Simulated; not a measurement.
# Rh2Ga6, r2SCAN: a self-consistent calculation at fixed positions

Program: an electronic-structure code (development build), plane waves with its own PAW datasets. The cell matches entry 3000399 of the Crystallography Open Database, at 0.974 times its volume per atom.

## Input

Lengths are in Å, energies in eV and positions fractional. Keys for the starting density, mixing and convergence are left out.

```yaml
crystal:
  lattice:
    - [3.183347, 0.0, 0.0]
    - [1.591674, -4.54298, 0.0]
    - [0.0, 0.0, -8.383693]
  atoms:
    - { symbol: Rh, position: [0.2357, 0.5286, 0.636] }
    - { symbol: Rh, position: [0.7643, 0.4714, 0.136] }
    - { symbol: Ga, position: [0.636, 0.728, 0.419] }
    - { symbol: Ga, position: [0.364, 0.272, 0.919] }
    - { symbol: Ga, position: [0.9507, 0.0986, 0.642] }
    - { symbol: Ga, position: [0.0493, 0.9014, 0.142] }
    - { symbol: Ga, position: [0.6329, 0.7342, 0.841] }
    - { symbol: Ga, position: [0.3671, 0.2658, 0.341] }
kpoints:
  mp_grid: { grid: [6, 4, 2], shift: [0.5, 0.5, 0.5] }
magnetization:
  spin_polarized: false
scf:
  occupations: { method: fermi_dirac, width: 0.0255 }
  lower_state_search: "off"
hamiltonian:
  pseudopotentials: { kind: paw }
  xc: r2scan
basis:
  ecutwfc: 500
```

## Result

- Free energy: -35575.6220 eV per cell, -4446.9527 eV per atom (its zero depends on the PAW datasets)
- Energy extrapolated to zero smearing: -35575.6162 eV per cell
- Valence electrons: 112
- k-points at the start of the run: 12
- Spin: not polarised

Electrons near each atom are the smooth valence density's integral over a sphere (radii in Å: Rh 1.40, Ga 1.40). The spheres may overlap, only waves up to 11 Å⁻¹ are summed, and the values aren't ionic charges.

| Atom | Electrons |
|---|---|
| Rh 1 | 16.59 |
| Rh 2 | 16.59 |
| Ga 3 | 12.27 |
| Ga 4 | 12.27 |
| Ga 5 | 12.16 |
| Ga 6 | 12.16 |
| Ga 7 | 12.29 |
| Ga 8 | 12.29 |

Long-wave Fourier components of the smooth valence density, as the integral over the cell of the density times exp(-iG·r), in electrons:

| h k l | d, Å | Re | Im |
|---|---|---|---|
| 0 1 0 | 4.543 | -14.6 | 0.00 |
| 0 0 2 | 4.192 | -5.80 | -9.81 |
| 0 1 1 | 3.994 | -1.52 | -2.29 |
| 0 1 -1 | 3.994 | 1.52 | -2.29 |
| 0 1 2 | 3.081 | -0.75 | 3.01 |
| 0 1 -2 | 3.081 | -0.75 | -3.01 |
| 1 0 0 | 3.004 | -5.00 | 0.00 |
| 1 1 0 | 3.004 | -5.01 | 0.00 |
| 1 0 1 | 2.828 | 6.71 | 5.48 |
| 1 0 -1 | 2.828 | -6.71 | 5.48 |
| 1 1 1 | 2.828 | -6.71 | -5.48 |
| 1 1 -1 | 2.828 | 6.71 | -5.48 |
| 1 0 2 | 2.442 | -4.53 | -35.3 |
| 1 0 -2 | 2.442 | -4.53 | 35.3 |

This state isn't known to be the ground state.
